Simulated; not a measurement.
# B2Na2P4K4, PBE: a self-consistent calculation at fixed positions

Program: an electronic-structure code (development build), plane waves with its own PAW datasets. The cell matches entry 8103457 of the Crystallography Open Database, at 1.026 times its volume per atom.

## Input

Lengths are in Å, energies in eV and positions fractional. Keys for the starting density, mixing and convergence are left out.

```yaml
crystal:
  lattice:
    - [0.0, 5.046497, 0.0]
    - [6.335179, -2.523248, 0.0]
    - [-0.064323, 2.523248, -10.46126]
  atoms:
    - { symbol: B, position: [0.5, 0.0, 0.0] }
    - { symbol: Na, position: [0.29713, 0.46063, 0.86637] }
    - { symbol: Na, position: [0.70287, 0.53937, 0.13363] }
    - { symbol: P, position: [0.46684, 0.30779, 0.37411] }
    - { symbol: P, position: [0.53316, 0.69221, 0.62589] }
    - { symbol: K, position: [0.01732, 0.8547, 0.82006] }
    - { symbol: K, position: [0.98268, 0.1453, 0.17994] }
    - { symbol: B, position: [0.5, 0.5, 0.5] }
    - { symbol: P, position: [0.33593, 0.76023, 0.08837] }
    - { symbol: P, position: [0.66407, 0.23977, 0.91163] }
    - { symbol: K, position: [0.17723, 0.7629, 0.40844] }
    - { symbol: K, position: [0.82277, 0.2371, 0.59156] }
kpoints:
  mp_grid: { grid: [4, 3, 2], shift: [0.0, 0.0, 0.0] }
magnetization:
  spin_polarized: false
scf:
  occupations: { method: fermi_dirac, width: 0.1403 }
  lower_state_search: "off"
hamiltonian:
  pseudopotentials: { kind: paw }
  xc: pbe
basis:
  ecutwfc: 420
```

## Result

- Free energy: -12463.4619 eV per cell, -1038.6218 eV per atom (its zero depends on the PAW datasets)
- Energy extrapolated to zero smearing: -12463.4607 eV per cell
- Valence electrons: 80
- k-points at the start of the run: 14
- Spin: not polarised

Electrons near each atom are the smooth valence density's integral over a sphere (radii in Å: B 1.15, Na 1.40, P 1.39, K 1.40). The spheres may overlap, only waves up to 11 Å⁻¹ are summed, and the values aren't ionic charges.

| Atom | Electrons |
|---|---|
| B 1 | 3.03 |
| Na 2 | 8.28 |
| Na 3 | 8.28 |
| P 4 | 4.67 |
| P 5 | 4.67 |
| K 6 | 7.82 |
| K 7 | 7.82 |
| B 8 | 3.03 |
| P 9 | 4.69 |
| P 10 | 4.69 |
| K 11 | 7.83 |
| K 12 | 7.83 |

Long-wave Fourier components of the smooth valence density, as the integral over the cell of the density times exp(-iG·r), in electrons:

| h k l | d, Å | Re | Im |
|---|---|---|---|
| 0 0 1 | 10.461 | 5.94 | 0.00 |
| 0 1 0 | 6.335 | -7.83 | 0.00 |
| 0 1 -1 | 5.434 | 0.38 | 0.00 |
| 0 1 1 | 5.404 | -1.12 | 0.00 |
| 0 0 2 | 5.231 | 3.06 | 0.00 |
| 1 -1 1 | 4.577 | 0.20 | 0.00 |
| 1 0 0 | 4.577 | 0.20 | 0.00 |
| 1 0 1 | 4.573 | 0.92 | 0.00 |
| 1 -1 0 | 4.573 | 0.92 | 0.00 |
| 0 1 -2 | 4.046 | 1.61 | 0.00 |
| 0 1 2 | 4.021 | -7.02 | 0.00 |
| 1 -1 2 | 3.895 | -2.89 | 0.00 |
| 1 0 -1 | 3.895 | -2.89 | 0.00 |
| 1 0 2 | 3.887 | 11.8 | 0.00 |

This state isn't known to be the ground state.
